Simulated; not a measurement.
# Pr2Ir4, PBE: a self-consistent calculation at fixed positions

Program: an electronic-structure code (development build), plane waves with its own PAW datasets. The cell matches entry 1523725 of the Crystallography Open Database, at 1.018 times its volume per atom.

## Input

Lengths are in Å, energies in eV and positions fractional. Keys for the starting density, mixing and convergence are left out.

```yaml
crystal:
  lattice:
    - [0.0, 3.83317284, 3.83317284]
    - [3.83317284, 0.0, 3.83317284]
    - [3.83317284, 3.83317284, 0.0]
  atoms:
    - { symbol: Pr, position: [0.0, 0.0, 0.0] }
    - { symbol: Pr, position: [0.25, 0.25, 0.25] }
    - { symbol: Ir, position: [0.625, 0.625, 0.625] }
    - { symbol: Ir, position: [0.125, 0.625, 0.625] }
    - { symbol: Ir, position: [0.625, 0.625, 0.125] }
    - { symbol: Ir, position: [0.625, 0.125, 0.625] }
kpoints:
  mp_grid: { grid: [4, 4, 4], shift: [0.0, 0.0, 0.0] }
magnetization:
  spin_polarized: true
scf:
  occupations: { method: fermi_dirac }
hamiltonian:
  pseudopotentials: { kind: paw }
  xc: pbe
basis:
  ecutwfc: 420
```

## Result

- Free energy: -61614.9565 eV per cell, -10269.1594 eV per atom (its zero depends on the PAW datasets)
- Energy extrapolated to zero smearing: -61614.7381 eV per cell
- Valence electrons: 94
- k-points at the start of the run: 8
- Spin: collinear
- Total spin moment of the cell: about 3.7 μB

Electrons near each atom are the smooth valence density's integral over a sphere (radii in Å: Pr 1.40, Ir 1.40). The spheres may overlap, only waves up to 11 Å⁻¹ are summed, and the values aren't ionic charges. The spin moments are the program's own, from other spheres that don't overlap.

| Atom | Electrons | Spin moment, μB |
|---|---|---|
| Pr 1 | 10.55 | 1.95 |
| Pr 2 | 10.55 | 1.95 |
| Ir 3 | 16.05 | -0.12 |
| Ir 4 | 16.05 | -0.12 |
| Ir 5 | 16.05 | -0.12 |
| Ir 6 | 16.05 | -0.12 |

Long-wave Fourier components of the smooth valence density, as its integral over the cell times exp(-iG·r), in electrons:

| h k l | d, Å | Re | Im |
|---|---|---|---|
| 0 1 0 | 4.426 | -10.1 | 10.1 |
| 1 0 0 | 4.426 | -10.1 | 10.1 |
| 0 0 1 | 4.426 | -10.1 | 10.1 |
| 1 1 1 | 4.426 | -10.1 | -10.1 |
| 0 1 -1 | 2.711 | 9.38 | 0.00 |
| 1 0 -1 | 2.711 | 9.38 | 0.00 |
| 1 2 1 | 2.711 | 9.38 | 0.00 |
| 1 -1 0 | 2.711 | 9.38 | 0.00 |
| 2 1 1 | 2.711 | 9.38 | 0.00 |
| 1 1 2 | 2.711 | 9.38 | 0.00 |
| 1 2 0 | 2.312 | 13.8 | 13.8 |
| 2 1 0 | 2.312 | 13.8 | 13.8 |
| 2 2 1 | 2.312 | 13.8 | -13.8 |
| 0 2 1 | 2.312 | 13.8 | 13.8 |

This state isn't known to be the ground state. An open f shell has many self-consistent states, and a run often ends in a higher one.
